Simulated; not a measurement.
# Mg2Cu4O8, PBE +U: a self-consistent calculation at fixed positions

Program: an electronic-structure code (development build), plane waves with its own PAW datasets. The cell is a known structure type with other elements put in, at an estimated volume. It was generated, and needn't be a real material.

## Input

Lengths are in Å, energies in eV and positions fractional. Keys for the starting density, mixing and convergence are left out.

```yaml
crystal:
  lattice:
    - [0.0, 5.69762368, 0.0]
    - [5.69762368, 0.0, 0.0]
    - [2.84881184, 2.84881184, -4.61818908]
  atoms:
    - { symbol: Mg, position: [0.0, 0.0, 0.0], spin: 0.0 }
    - { symbol: Mg, position: [0.75, 0.25, 0.5], spin: 0.0 }
    - { symbol: Cu, position: [0.875, 0.625, 0.75], spin: 1.0 }
    - { symbol: Cu, position: [0.375, 0.625, 0.25], spin: 1.0 }
    - { symbol: Cu, position: [0.375, 0.625, 0.75], spin: -1.0 }
    - { symbol: Cu, position: [0.375, 0.125, 0.25], spin: -1.0 }
    - { symbol: O, position: [0.624, 0.377, 0.246], spin: 0.0 }
    - { symbol: O, position: [0.127, 0.38, 0.746], spin: 0.0 }
    - { symbol: O, position: [0.13, 0.377, 0.246], spin: 0.0 }
    - { symbol: O, position: [0.127, 0.874, 0.746], spin: 0.0 }
    - { symbol: O, position: [0.126, 0.873, 0.254], spin: 0.0 }
    - { symbol: O, position: [0.623, 0.376, 0.754], spin: 0.0 }
    - { symbol: O, position: [0.62, 0.873, 0.254], spin: 0.0 }
    - { symbol: O, position: [0.623, 0.87, 0.754], spin: 0.0 }
kpoints:
  mp_grid: { grid: [4, 4, 4], shift: [0.0, 0.0, 0.0] }
magnetization:
  spin_polarized: true
scf:
  occupations: { method: tetrahedron }
hamiltonian:
  pseudopotentials: { kind: paw }
  xc: pbe
  hubbard:
    projectors: all-electron-ortho-atomic
    sites: [{ species: Cu, l: d, u_eff: 4.86 }]
basis:
  ecutwfc: 420
```

## Result

- Free energy: -34875.0189 eV per cell, -2491.0728 eV per atom (its zero depends on the PAW datasets)
- Valence electrons: 144
- k-points at the start of the run: 24
- Spin: collinear
- Total spin moment of the cell: about -7.1 μB

Electrons near each atom are the smooth valence density's integral over a sphere (radii in Å: Mg 1.40, Cu 1.40, O 0.95). The spheres may overlap, only waves up to 11 Å⁻¹ are summed, and the values aren't ionic charges. The spin moments are the program's own, from other spheres that don't overlap.

| Atom | Electrons | Spin moment, μB |
|---|---|---|
| Mg 1 | 10.52 | -0.01 |
| Mg 2 | 10.52 | -0.01 |
| Cu 3 | 18.82 | -0.76 |
| Cu 4 | 18.82 | -0.76 |
| Cu 5 | 18.82 | -0.76 |
| Cu 6 | 18.82 | -0.76 |
| O 7 | 5.61 | -0.44 |
| O 8 | 5.61 | -0.44 |
| O 9 | 5.61 | -0.44 |
| O 10 | 5.61 | -0.44 |
| O 11 | 5.61 | -0.44 |
| O 12 | 5.61 | -0.44 |
| O 13 | 5.61 | -0.44 |
| O 14 | 5.61 | -0.44 |

Long-wave Fourier components of the smooth valence density, as its integral over the cell times exp(-iG·r), in electrons:

| h k l | d, Å | Re | Im |
|---|---|---|---|
| 0 1 0 | 4.849 | -15.8 | 15.8 |
| 0 1 1 | 4.849 | -15.8 | -15.8 |
| 1 0 0 | 4.849 | -15.8 | -15.8 |
| 1 0 1 | 4.849 | -15.8 | 15.8 |
| 1 1 0 | 3.036 | 14.3 | 0.00 |
| 1 1 2 | 3.036 | 14.3 | 0.00 |
| 1 -1 1 | 3.036 | 14.3 | 0.00 |
| 1 -1 -1 | 3.036 | 14.3 | 0.00 |
| 0 2 1 | 2.849 | 14.0 | 0.00 |
| 2 0 1 | 2.849 | 14.0 | 0.00 |
| 0 1 2 | 2.709 | 26.0 | -26.0 |
| 0 1 -1 | 2.709 | 26.0 | 26.0 |
| 1 0 2 | 2.709 | 26.0 | 26.0 |
| 1 0 -1 | 2.709 | 26.0 | -26.0 |

This state isn't known to be the ground state.
